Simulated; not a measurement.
# Se4W4Sb2, a composed functional: a self-consistent calculation at fixed positions

Program: an electronic-structure code (development build), plane waves with its own PAW datasets. The cell is a known structure type with other elements put in, then strained and with its atoms displaced. It was generated, and needn't be a real material.

## Input

Lengths are in Å, energies in eV and positions fractional. Keys for the starting density, mixing and convergence are left out.

```yaml
crystal:
  lattice:
    - [6.739108, -0.007772, -0.034775]
    - [-0.0038, 3.294727, -0.019795]
    - [-2.627146, -0.053114, 9.199223]
  atoms:
    - { symbol: Se, position: [0.289533, 0.232892, 0.971935] }
    - { symbol: Se, position: [0.727878, 0.74397, 0.018224] }
    - { symbol: W, position: [0.645116, 0.175444, 0.482072] }
    - { symbol: W, position: [0.345616, 0.711626, 0.52488] }
    - { symbol: Sb, position: [0.019903, 0.273097, 0.33337] }
    - { symbol: Sb, position: [0.967451, 0.744841, 0.654719] }
    - { symbol: Se, position: [0.511383, 0.199795, 0.677278] }
    - { symbol: Se, position: [0.461596, 0.756081, 0.315837] }
    - { symbol: W, position: [0.884715, 0.230826, 0.892637] }
    - { symbol: W, position: [0.114995, 0.675067, 0.115889] }
kpoints:
  mp_grid: { grid: [3, 6, 2], shift: [0.0, 0.0, 0.0] }
magnetization:
  spin_polarized: false
scf:
  occupations: { method: fermi_dirac }
  lower_state_search: "off"
hamiltonian:
  pseudopotentials: { kind: paw }
  xc: { exchange: rpw86, correlation: pbe }
basis:
  ecutwfc: 420
```

## Result

- Free energy: -76909.8054 eV per cell, -7690.9805 eV per atom (its zero depends on the PAW datasets)
- Energy extrapolated to zero smearing: -76909.7481 eV per cell
- Valence electrons: 150
- k-points at the start of the run: 20
- Spin: not polarised

Electrons near each atom are the smooth valence density's integral over a sphere (radii in Å: Se 1.40, W 1.40, Sb 1.40). The spheres may overlap, only waves up to 11 Å⁻¹ are summed, and the values aren't ionic charges.

| Atom | Electrons |
|---|---|
| Se 1 | 15.10 |
| Se 2 | 15.35 |
| W 3 | 12.98 |
| W 4 | 13.01 |
| Sb 5 | 13.23 |
| Sb 6 | 13.21 |
| Se 7 | 15.92 |
| Se 8 | 15.79 |
| W 9 | 12.53 |
| W 10 | 12.54 |

Long-wave Fourier components of the smooth valence density, as its integral over the cell times exp(-iG·r), in electrons:

| h k l | d, Å | Re | Im |
|---|---|---|---|
| 0 0 1 | 9.185 | -3.47 | 0.12 |
| 1 0 0 | 6.470 | -4.50 | -1.51 |
| 1 0 -1 | 6.163 | 31.3 | 3.04 |
| 1 0 1 | 4.706 | 8.33 | -0.38 |
| 0 0 2 | 4.593 | 22.0 | -1.01 |
| 1 0 -2 | 4.365 | -3.16 | 2.73 |
| 2 0 -1 | 3.360 | -20.8 | 1.20 |
| 1 0 2 | 3.331 | -7.17 | 2.29 |
| 0 1 0 | 3.295 | 2.13 | 0.56 |
| 2 0 0 | 3.235 | 15.5 | 7.10 |
| 1 0 -3 | 3.126 | -10.3 | 0.75 |
| 0 1 -1 | 3.113 | -18.4 | -7.78 |
| 0 1 1 | 3.089 | 11.0 | 4.41 |
| 2 0 -2 | 3.081 | -31.1 | 1.90 |

This state isn't known to be the ground state.
